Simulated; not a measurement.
# SnNiTi, PBE0: a self-consistent calculation at fixed positions

Program: an electronic-structure code (development build), plane waves with its own PAW datasets. The cell is a known structure type with other elements put in, at an estimated volume. It was generated, and needn't be a real material.

## Input

Lengths are in Å, energies in eV and positions fractional. Keys for the starting density, mixing and convergence are left out.

```yaml
crystal:
  lattice:
    - [0.0, 2.99927872, 2.99927872]
    - [2.99927872, 0.0, 2.99927872]
    - [2.99927872, 2.99927872, 0.0]
  atoms:
    - { symbol: Sn, position: [0.25, 0.25, 0.25] }
    - { symbol: Ni, position: [0.5, 0.5, 0.5] }
    - { symbol: Ti, position: [0.0, 0.0, 0.0] }
kpoints:
  mp_grid: { grid: [3, 3, 3], shift: [0, 0, 0] }
magnetization:
  spin_polarized: false
scf:
  occupations: { method: fermi_dirac, width: 0.0267 }
hamiltonian:
  pseudopotentials: { kind: paw }
  xc: pbe0
basis:
  ecutwfc: 420
```

## Result

The hybrid ran on the mesh above. Its free energy and density were then corrected to a 5×5×5 mesh, by adding the change that a PBE run showed between the two meshes.

- Free energy: -14364.0857 eV per cell, -4788.0286 eV per atom (its zero depends on the PAW datasets)
- Valence electrons: 44
- k-points at the start of the run: 4
- Spin: not polarised

Electrons near each atom are the smooth valence density's integral over a sphere (radii in Å: Sn 1.40, Ni 1.38, Ti 1.40). The spheres may overlap, only waves up to 11 Å⁻¹ are summed, and the values aren't ionic charges.

| Atom | Electrons |
|---|---|
| Sn 1 | 12.83 |
| Ni 2 | 17.76 |
| Ti 3 | 10.82 |

Long-wave Fourier components of the smooth valence density, as its integral over the cell times exp(-iG·r), in electrons:

| h k l | d, Å | Re | Im |
|---|---|---|---|
| 0 1 0 | 3.463 | -6.61 | -9.14 |
| 1 0 0 | 3.463 | -6.61 | -9.14 |
| 0 0 1 | 3.463 | -6.61 | -9.14 |
| 1 1 1 | 3.463 | -6.61 | 9.14 |
| 0 1 1 | 2.999 | 12.7 | 0.00 |
| 1 0 1 | 2.999 | 12.7 | 0.00 |
| 1 1 0 | 2.999 | 12.7 | 0.00 |
| 1 -1 0 | 2.121 | 21.8 | 0.00 |
| 0 1 -1 | 2.121 | 21.8 | 0.00 |
| 1 0 -1 | 2.121 | 21.8 | 0.00 |
| 1 2 1 | 2.121 | 21.8 | 0.00 |
| 2 1 1 | 2.121 | 21.8 | 0.00 |
| 1 1 2 | 2.121 | 21.8 | 0.00 |
| 0 1 2 | 1.809 | -5.41 | 4.43 |

This state isn't known to be the ground state.
